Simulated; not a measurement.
# Sb2Na2Ti2O, PBE with spin-orbit coupling: a self-consistent calculation at fixed positions

Program: an electronic-structure code (development build), plane waves with its own PAW datasets. The cell is strained, with displaced atoms. It was generated, and needn't be a real material.

## Input

Lengths are in Å, energies in eV and positions fractional. Keys for the starting density, mixing and convergence are left out.

```yaml
crystal:
  lattice:
    - [0.014233, 4.335229, -0.022362]
    - [4.10262, 0.014233, 0.041876]
    - [1.974938, 2.219314, -8.620607]
  atoms:
    - { symbol: Sb, position: [0.116855, 0.074362, 0.753091] }
    - { symbol: Sb, position: [0.906025, 0.85957, 0.243553] }
    - { symbol: Na, position: [0.291316, 0.339466, 0.36709] }
    - { symbol: Na, position: [0.721272, 0.670573, 0.63941] }
    - { symbol: Ti, position: [0.491083, 0.006052, 0.011619], spin: 1, spin_axis: [0.21659, 0.2434, -0.94543] }
    - { symbol: Ti, position: [0.963672, 0.453674, 0.016152], spin: 1, spin_axis: [0.21659, 0.2434, -0.94543] }
    - { symbol: O, position: [0.502085, 0.445837, 0.006895] }
kpoints:
  mp_grid: { grid: [4, 5, 2], shift: [0.5, 0.5, 0.5] }
magnetization:
  noncollinear: true
  spin_orbit: true
scf:
  occupations: { method: fermi_dirac }
hamiltonian:
  pseudopotentials: { kind: paw_fr }
  xc: pbe
basis:
  ecutwfc: 420
```

## Result

- Free energy: -21518.0887 eV per cell, -3074.0127 eV per atom (its zero depends on the PAW datasets)
- Energy extrapolated to zero smearing: -21518.0363 eV per cell
- Valence electrons: 78
- k-points at the start of the run: 40
- Spin: spinor wavefunctions, with every site's spin moment under 0.01 μB

Electrons near each atom are the smooth valence density's integral over a sphere (radii in Å: Sb 1.40, Na 1.40, Ti 1.40, O 0.95). The spheres may overlap, only waves up to 11 Å⁻¹ are summed, and the values aren't ionic charges.

| Atom | Electrons |
|---|---|
| Sb 1 | 13.16 |
| Sb 2 | 13.27 |
| Na 3 | 8.27 |
| Na 4 | 8.28 |
| Ti 5 | 11.28 |
| Ti 6 | 10.92 |
| O 7 | 5.74 |

Long-wave Fourier components of the smooth valence density, as its integral over the cell times exp(-iG·r), in electrons:

| h k l | d, Å | Re | Im |
|---|---|---|---|
| 0 0 1 | 8.629 | 17.6 | -1.94 |
| 0 0 2 | 4.314 | -1.80 | -4.02 |
| 1 0 1 | 4.215 | 0.32 | 1.23 |
| 1 0 0 | 4.194 | 9.09 | 0.49 |
| 0 1 0 | 4.009 | 4.94 | -0.82 |
| 0 1 1 | 3.973 | 4.41 | -0.86 |
| 1 0 2 | 3.479 | -5.76 | 1.04 |
| 1 0 -1 | 3.445 | -4.48 | 2.19 |
| 0 1 -1 | 3.372 | -1.61 | -7.01 |
| 0 1 2 | 3.309 | -5.77 | -7.54 |
| 1 1 1 | 2.990 | 20.8 | 0.04 |
| 1 -1 0 | 2.969 | 19.3 | -6.76 |
| 0 0 3 | 2.876 | 27.3 | -4.95 |
| 1 1 0 | 2.832 | -14.4 | -0.95 |

This state isn't known to be the ground state.
